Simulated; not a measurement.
# Se2CuAu, r2SCAN with spin-orbit coupling: a self-consistent calculation at fixed positions

Program: an electronic-structure code (development build), plane waves with its own PAW datasets. The cell is a known structure type with other elements put in, then strained and with its atoms displaced. It was generated, and needn't be a real material.

## Input

Lengths are in Å, energies in eV and positions fractional. Keys for the starting density, mixing and convergence are left out.

```yaml
crystal:
  lattice:
    - [2.993634, -0.025124, 0.007562]
    - [-0.032613, 3.701548, 0.009403]
    - [0.016662, 0.015962, 6.218014]
  atoms:
    - { symbol: Se, position: [0.545157, 0.506591, 0.773744] }
    - { symbol: Cu, position: [0.428973, 0.012535, 0.540198] }
    - { symbol: Au, position: [0.988546, 0.498109, 0.446715] }
    - { symbol: Se, position: [0.96514, 0.983491, 0.220787] }
kpoints:
  mp_grid: { grid: [6, 5, 3], shift: [0.5, 0.0, 0.0] }
magnetization:
  noncollinear: true
  spin_orbit: true
scf:
  occupations: { method: fermi_dirac }
hamiltonian:
  pseudopotentials: { kind: paw_fr }
  xc: r2scan
basis:
  ecutwfc: 500
```

## Result

- Free energy: -30715.3010 eV per cell, -7678.8252 eV per atom (its zero depends on the PAW datasets)
- Energy extrapolated to zero smearing: -30715.2734 eV per cell
- Valence electrons: 70
- k-points at the start of the run: 45
- Spin: spinor wavefunctions, with every site's spin moment under 0.01 μB

Electrons near each atom are the smooth valence density's integral over a sphere (radii in Å: Se 1.40, Cu 1.40, Au 1.40). The spheres may overlap, only waves up to 11 Å⁻¹ are summed, and the values aren't ionic charges.

| Atom | Electrons |
|---|---|
| Se 1 | 15.18 |
| Cu 2 | 19.41 |
| Au 3 | 18.62 |
| Se 4 | 15.42 |

Long-wave Fourier components of the smooth valence density, as its integral over the cell times exp(-iG·r), in electrons:

| h k l | d, Å | Re | Im |
|---|---|---|---|
| 0 0 1 | 6.218 | -28.1 | -0.99 |
| 0 1 0 | 3.701 | 2.08 | 0.35 |
| 0 1 1 | 3.188 | -1.50 | -12.8 |
| 0 1 -1 | 3.173 | -3.37 | 15.9 |
| 0 0 2 | 3.109 | 1.47 | -0.37 |
| 1 0 0 | 2.993 | -1.39 | -0.09 |
| 1 0 1 | 2.703 | 3.61 | -20.0 |
| 1 0 -1 | 2.692 | 1.43 | 31.7 |
| 0 1 2 | 2.387 | 4.12 | -20.1 |
| 0 1 -2 | 2.374 | 4.52 | 15.6 |
| 1 -1 0 | 2.347 | -2.24 | -8.10 |
| 1 1 0 | 2.308 | -3.64 | -5.30 |
| 1 -1 1 | 2.197 | 25.1 | 6.18 |
| 1 -1 -1 | 2.195 | 16.4 | 6.40 |

This state isn't known to be the ground state.
